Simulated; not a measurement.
# Au2I6Cs2, PBE: a self-consistent calculation at fixed positions

Program: an electronic-structure code (development build), plane waves with its own PAW datasets. The cell is a slab in vacuum. It was generated, and needn't be a real material.

## Input

Lengths are in Å, energies in eV and positions fractional. Keys for the starting density, mixing and convergence are left out.

```yaml
crystal:
  lattice:
    - [8.018132, 0.0, 0.0]
    - [0.138811, 8.141555, 0.0]
    - [0.0, 0.0, 20.760265]
  atoms:
    - { symbol: Au, position: [0.079178, 0.099868, 0.40943601] }
    - { symbol: Au, position: [0.638426, 0.631373, 0.42532001] }
    - { symbol: I, position: [0.37861, 0.297743, 0.41028265] }
    - { symbol: I, position: [0.339916, 0.837498, 0.42104308] }
    - { symbol: I, position: [0.902323, 0.903183, 0.43492483] }
    - { symbol: I, position: [0.863948, 0.357592, 0.41399539] }
    - { symbol: I, position: [0.128903, 0.115459, 0.59056399] }
    - { symbol: I, position: [0.612556, 0.621637, 0.53679982] }
    - { symbol: Cs, position: [0.155549, 0.598913, 0.55209598] }
    - { symbol: Cs, position: [0.655706, 0.041359, 0.56568022] }
kpoints:
  mp_grid: { grid: [3, 3, 1], shift: [0.0, 0.0, 0.0] }
magnetization:
  spin_polarized: false
scf:
  occupations: { method: fermi_dirac }
  lower_state_search: "off"
hamiltonian:
  pseudopotentials: { kind: paw }
  xc: pbe
efield:
  axis: 3
  dipole_correction: true
basis:
  ecutwfc: 420
```

## Result

- Free energy: -82720.4476 eV per cell, -8272.0448 eV per atom (its zero depends on the PAW datasets)
- Energy extrapolated to zero smearing: -82720.3986 eV per cell
- Valence electrons: 158
- k-points at the start of the run: 5
- Spin: not polarised

Electrons near each atom are the smooth valence density's integral over a sphere (radii in Å: Au 1.40, I 1.40, Cs 1.40). The spheres may overlap, only waves up to 11 Å⁻¹ are summed, and the values aren't ionic charges.

| Atom | Electrons |
|---|---|
| Au 1 | 18.06 |
| Au 2 | 17.91 |
| I 3 | 15.03 |
| I 4 | 15.03 |
| I 5 | 15.43 |
| I 6 | 15.08 |
| I 7 | 15.08 |
| I 8 | 15.30 |
| Cs 9 | 6.68 |
| Cs 10 | 6.69 |

Long-wave Fourier components of the smooth valence density, as the integral over the cell of the density times exp(-iG·r), in electrons:

| h k l | d, Å | Re | Im |
|---|---|---|---|
| 0 0 1 | 20.760 | -138 | -31.8 |
| 0 0 2 | 10.380 | 85.9 | 52.6 |
| 0 1 0 | 8.142 | 10.7 | 0.30 |
| 1 0 0 | 8.017 | 6.52 | 0.36 |
| 0 1 1 | 7.580 | -9.27 | -2.52 |
| 0 1 -1 | 7.580 | -6.32 | -4.57 |
| 1 0 1 | 7.479 | -1.70 | -3.05 |
| 1 0 -1 | 7.479 | -6.69 | -1.89 |
| 0 0 3 | 6.920 | -20.2 | -56.2 |
| 0 1 2 | 6.406 | 2.34 | 10.8 |
| 0 1 -2 | 6.406 | -1.43 | 12.0 |
| 1 0 2 | 6.345 | -5.99 | 9.32 |
| 1 0 -2 | 6.345 | 2.62 | 5.84 |
| 1 1 0 | 5.762 | 12.5 | -48.4 |

This state isn't known to be the ground state.
